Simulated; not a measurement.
# WCl, a composed functional: a self-consistent calculation at fixed positions

Program: an electronic-structure code (development build), plane waves with its own PAW datasets. The cell is a known structure type with other elements put in, then strained and with its atoms displaced. It was generated, and needn't be a real material.

## Input

Lengths are in Å, energies in eV and positions fractional. Keys for the starting density, mixing and convergence are left out.

```yaml
crystal:
  lattice:
    - [0.042644, 3.002483, 3.099668]
    - [3.083862, 0.000674, 3.141638]
    - [3.073707, 3.034299, 0.010829]
  atoms:
    - { symbol: W, position: [0.981612, 0.985323, 0.024511] }
    - { symbol: Cl, position: [0.506017, 0.539258, 0.442771] }
kpoints:
  mp_grid: { grid: [5, 5, 5], shift: [0.0, 0.0, 0.0] }
magnetization:
  spin_polarized: false
scf:
  occupations: { method: fermi_dirac, width: 0.0571 }
  lower_state_search: "off"
hamiltonian:
  pseudopotentials: { kind: paw }
  xc: { exchange: r2scan, correlation: pbesol }
basis:
  ecutwfc: 500
```

## Result

- Free energy: -11489.6505 eV per cell, -5744.8252 eV per atom (its zero depends on the PAW datasets)
- Energy extrapolated to zero smearing: -11489.6128 eV per cell
- Valence electrons: 21
- k-points at the start of the run: 63
- Spin: not polarised

Electrons near each atom are the smooth valence density's integral over a sphere (radii in Å: W 1.40, Cl 1.28). The spheres may overlap, only waves up to 11 Å⁻¹ are summed, and the values aren't ionic charges.

| Atom | Electrons |
|---|---|
| W 1 | 11.82 |
| Cl 2 | 6.14 |

Long-wave Fourier components of the smooth valence density, as its integral over the cell times exp(-iG·r), in electrons:

| h k l | d, Å | Re | Im |
|---|---|---|---|
| 1 1 1 | 3.557 | 4.40 | 0.14 |
| 0 1 0 | 3.555 | 4.46 | 1.88 |
| 0 0 1 | 3.541 | 4.49 | -2.87 |
| 1 0 0 | 3.492 | 4.27 | 1.15 |
| 1 1 0 | 3.115 | 10.8 | 0.55 |
| 0 1 1 | 3.057 | 10.9 | -0.06 |
| 1 0 1 | 3.018 | 10.6 | 0.81 |
| 1 2 1 | 2.201 | 6.67 | 0.40 |
| 0 1 -1 | 2.179 | 6.11 | 0.15 |
| 1 0 -1 | 2.163 | 6.19 | 0.59 |
| 1 1 2 | 2.159 | 6.30 | 0.27 |
| 2 1 1 | 2.156 | 6.41 | 0.86 |
| 1 -1 0 | 2.136 | 6.30 | 0.46 |
| 1 2 0 | 1.882 | 2.47 | 1.54 |

This state isn't known to be the ground state.
